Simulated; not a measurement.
# Ge8Ni4Tb4O2Br3Li7, PBE: a self-consistent calculation at fixed positions

Program: an electronic-structure code (development build), plane waves with its own PAW datasets. The cell is a stack of two films. It was generated, and needn't be a real material.

## Input

Lengths are in Å, energies in eV and positions fractional. Keys for the starting density, mixing and convergence are left out.

```yaml
crystal:
  lattice:
    - [4.074512, -0.015148, 0.009458]
    - [-0.015293, 4.10091, -0.004448]
    - [0.065937, -0.030719, 28.408448]
  atoms:
    - { symbol: Ge, position: [0.240078, 0.919463, 0.238885] }
    - { symbol: Ge, position: [0.239424, 0.40849, 0.532688] }
    - { symbol: Ge, position: [0.721089, 0.915963, 0.180898] }
    - { symbol: Ge, position: [0.741914, 0.421382, 0.477251] }
    - { symbol: Ge, position: [0.219463, 0.921153, 0.066271] }
    - { symbol: Ge, position: [0.225358, 0.420924, 0.357741] }
    - { symbol: Ge, position: [0.722617, 0.408936, 0.063033] }
    - { symbol: Ge, position: [0.72901, 0.919972, 0.354739] }
    - { symbol: Ni, position: [0.238025, 0.409195, 0.024981] }
    - { symbol: Ni, position: [0.249767, 0.921712, 0.316011] }
    - { symbol: Ni, position: [0.748577, 0.905362, 0.101188] }
    - { symbol: Ni, position: [0.735889, 0.410333, 0.396438] }
    - { symbol: Tb, position: [0.248839, 0.407415, 0.148004] }
    - { symbol: Tb, position: [0.235117, 0.908234, 0.442275] }
    - { symbol: Tb, position: [0.734054, 0.421571, 0.273378] }
    - { symbol: Tb, position: [0.73715, 0.908042, 0.567549] }
    - { symbol: O, position: [0.161024, 0.580396, 0.724405] }
    - { symbol: O, position: [0.170906, 0.579759, 0.868215] }
    - { symbol: Br, position: [0.668998, 0.09443, 0.941453] }
    - { symbol: Br, position: [0.637421, 0.100118, 0.654803] }
    - { symbol: Li, position: [0.66099, 0.574862, 0.727781] }
    - { symbol: Li, position: [0.160978, 0.068123, 0.72892] }
    - { symbol: Li, position: [0.6753, 0.589956, 0.868546] }
    - { symbol: Li, position: [0.184269, 0.092121, 0.869053] }
    - { symbol: Li, position: [0.180391, 0.576371, 0.797571] }
    - { symbol: Br, position: [0.651345, 0.087054, 0.797943] }
    - { symbol: Li, position: [0.156121, 0.589204, 0.656336] }
    - { symbol: Li, position: [0.164047, 0.593556, 0.938699] }
kpoints:
  mp_grid: { grid: [5, 5, 1], shift: [0.0, 0.0, 0.0] }
magnetization:
  spin_polarized: false
scf:
  occupations: { method: fermi_dirac }
  lower_state_search: "off"
hamiltonian:
  pseudopotentials: { kind: paw }
  xc: pbe
basis:
  ecutwfc: 420
```

## Result

- Free energy: -108412.8571 eV per cell, -3871.8878 eV per atom (its zero depends on the PAW datasets)
- Energy extrapolated to zero smearing: -108411.1491 eV per cell
- Valence electrons: 314
- k-points at the start of the run: 13
- Spin: not polarised

Electrons near each atom are the smooth valence density's integral over a sphere (radii in Å: Ge 1.40, Ni 1.38, Tb 1.40, O 0.95, Br 1.40, Li 1.40). The spheres may overlap, only waves up to 11 Å⁻¹ are summed, and the values aren't ionic charges.

| Atom | Electrons |
|---|---|
| Ge 1 | 13.16 |
| Ge 2 | 13.02 |
| Ge 3 | 13.11 |
| Ge 4 | 13.09 |
| Ge 5 | 13.29 |
| Ge 6 | 13.24 |
| Ge 7 | 13.21 |
| Ge 8 | 13.26 |
| Ni 9 | 17.74 |
| Ni 10 | 18.19 |
| Ni 11 | 18.24 |
| Ni 12 | 18.08 |
| Tb 13 | 16.96 |
| Tb 14 | 16.95 |
| Tb 15 | 16.96 |
| Tb 16 | 16.94 |
| O 17 | 5.64 |
| O 18 | 5.64 |
| Br 19 | 6.06 |
| Br 20 | 6.16 |
| Li 21 | 2.95 |
| Li 22 | 2.94 |
| Li 23 | 2.96 |
| Li 24 | 2.95 |
| Li 25 | 2.98 |
| Br 26 | 6.14 |
| Li 27 | 2.84 |
| Li 28 | 2.74 |

Long-wave Fourier components of the smooth valence density, as its integral over the cell times exp(-iG·r), in electrons:

| h k l | d, Å | Re | Im |
|---|---|---|---|
| 0 0 1 | 28.408 | -15.0 | -90.2 |
| 0 0 2 | 14.204 | 17.1 | -2.07 |
| 0 0 3 | 9.469 | 6.44 | -39.9 |
| 0 0 4 | 7.102 | -15.2 | -40.7 |
| 0 0 5 | 5.682 | -18.8 | 0.22 |
| 0 0 6 | 4.735 | -13.0 | -27.4 |
| 0 1 0 | 4.101 | -3.61 | 0.62 |
| 1 0 0 | 4.074 | -1.13 | -4.37 |
| 0 1 -1 | 4.060 | -3.03 | 9.84 |
| 0 0 7 | 4.058 | 3.23 | -6.59 |
| 0 1 1 | 4.058 | -0.17 | -13.1 |
| 1 0 1 | 4.036 | 3.00 | -12.2 |
| 1 0 -1 | 4.030 | 0.77 | -19.4 |
| 0 1 -2 | 3.942 | -24.8 | -0.66 |

This state isn't known to be the ground state.
